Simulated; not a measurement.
# Be2O6Cu2, BLYP +U: a self-consistent calculation at fixed positions

Program: an electronic-structure code (development build), plane waves with its own PAW datasets. The cell is a known structure type with other elements put in, at an estimated volume. It was generated, and needn't be a real material.

## Input

Lengths are in Å, energies in eV and positions fractional. Keys for the starting density, mixing and convergence are left out.

```yaml
crystal:
  lattice:
    - [4.995938, 0.0, 0.0]
    - [-2.497969, 4.326614, 0.0]
    - [0.0, -2.884406, 4.13185]
  atoms:
    - { symbol: Be, position: [0.0, 0.0, 0.0] }
    - { symbol: Be, position: [0.5, 0.0, 0.5] }
    - { symbol: O, position: [0.8108, 0.5117, 0.753] }
    - { symbol: O, position: [0.2413, 0.0521, 0.753] }
    - { symbol: O, position: [0.7009, 0.9422, 0.753] }
    - { symbol: O, position: [0.7413, 0.9422, 0.253] }
    - { symbol: O, position: [0.2009, 0.5117, 0.253] }
    - { symbol: O, position: [0.3108, 0.0521, 0.253] }
    - { symbol: Cu, position: [0.2492, 0.4984, 0.7476] }
    - { symbol: Cu, position: [0.7492, 0.4984, 0.2476] }
kpoints:
  mp_grid: { grid: [5, 5, 4], shift: [0.0, 0.5, 0.0] }
magnetization:
  spin_polarized: true
  magnetic_field: 24.3
scf:
  occupations: { method: fermi_dirac }
hamiltonian:
  pseudopotentials: { kind: paw }
  xc: blyp
  hubbard:
    projectors: all-electron-ortho-atomic
    sites: [{ species: Cu, l: d, u_eff: 3.85 }]
basis:
  ecutwfc: 420
```

## Result

- Free energy: -16860.0020 eV per cell, -1686.0002 eV per atom (its zero depends on the PAW datasets)
- Energy extrapolated to zero smearing: -16859.9283 eV per cell
- Valence electrons: 78
- k-points at the start of the run: 33
- Spin: collinear
- Total spin moment of the cell: about 6.0 μB

Electrons near each atom are the smooth valence density's integral over a sphere (radii in Å: Be 1.31, O 0.95, Cu 1.40). The spheres may overlap, only waves up to 11 Å⁻¹ are summed, and the values aren't ionic charges. The spin moments are the program's own, from other spheres that don't overlap.

| Atom | Electrons | Spin moment, μB |
|---|---|---|
| Be 1 | 3.66 | -0.01 |
| Be 2 | 3.66 | -0.01 |
| O 3 | 5.51 | 0.74 |
| O 4 | 5.51 | 0.74 |
| O 5 | 5.51 | 0.74 |
| O 6 | 5.51 | 0.74 |
| O 7 | 5.51 | 0.74 |
| O 8 | 5.51 | 0.74 |
| Cu 9 | 18.12 | 0.44 |
| Cu 10 | 18.12 | 0.44 |

Long-wave Fourier components of the smooth valence density, as its integral over the cell times exp(-iG·r), in electrons:

| h k l | d, Å | Re | Im |
|---|---|---|---|
| 1 0 -1 | 3.548 | -20.9 | -0.73 |
| 1 -1 1 | 3.548 | -20.9 | 0.73 |
| 0 1 0 | 3.548 | -20.9 | 0.73 |
| 0 1 -2 | 2.519 | 20.5 | -1.65 |
| 1 0 1 | 2.519 | 20.5 | 1.65 |
| 1 -1 -1 | 2.519 | 20.5 | -1.65 |
| 1 1 -1 | 2.498 | 18.7 | 0.00 |
| 1 -2 1 | 2.498 | 18.7 | 0.00 |
| 2 -1 0 | 2.498 | 18.7 | 0.00 |
| 1 1 0 | 2.138 | -8.52 | 0.15 |
| 1 1 -2 | 2.138 | 8.52 | 0.15 |
| 1 -2 0 | 2.138 | 8.52 | 0.15 |
| 1 -2 2 | 2.138 | -8.52 | 0.15 |
| 2 -1 1 | 2.138 | 8.52 | -0.15 |

This state isn't known to be the ground state.
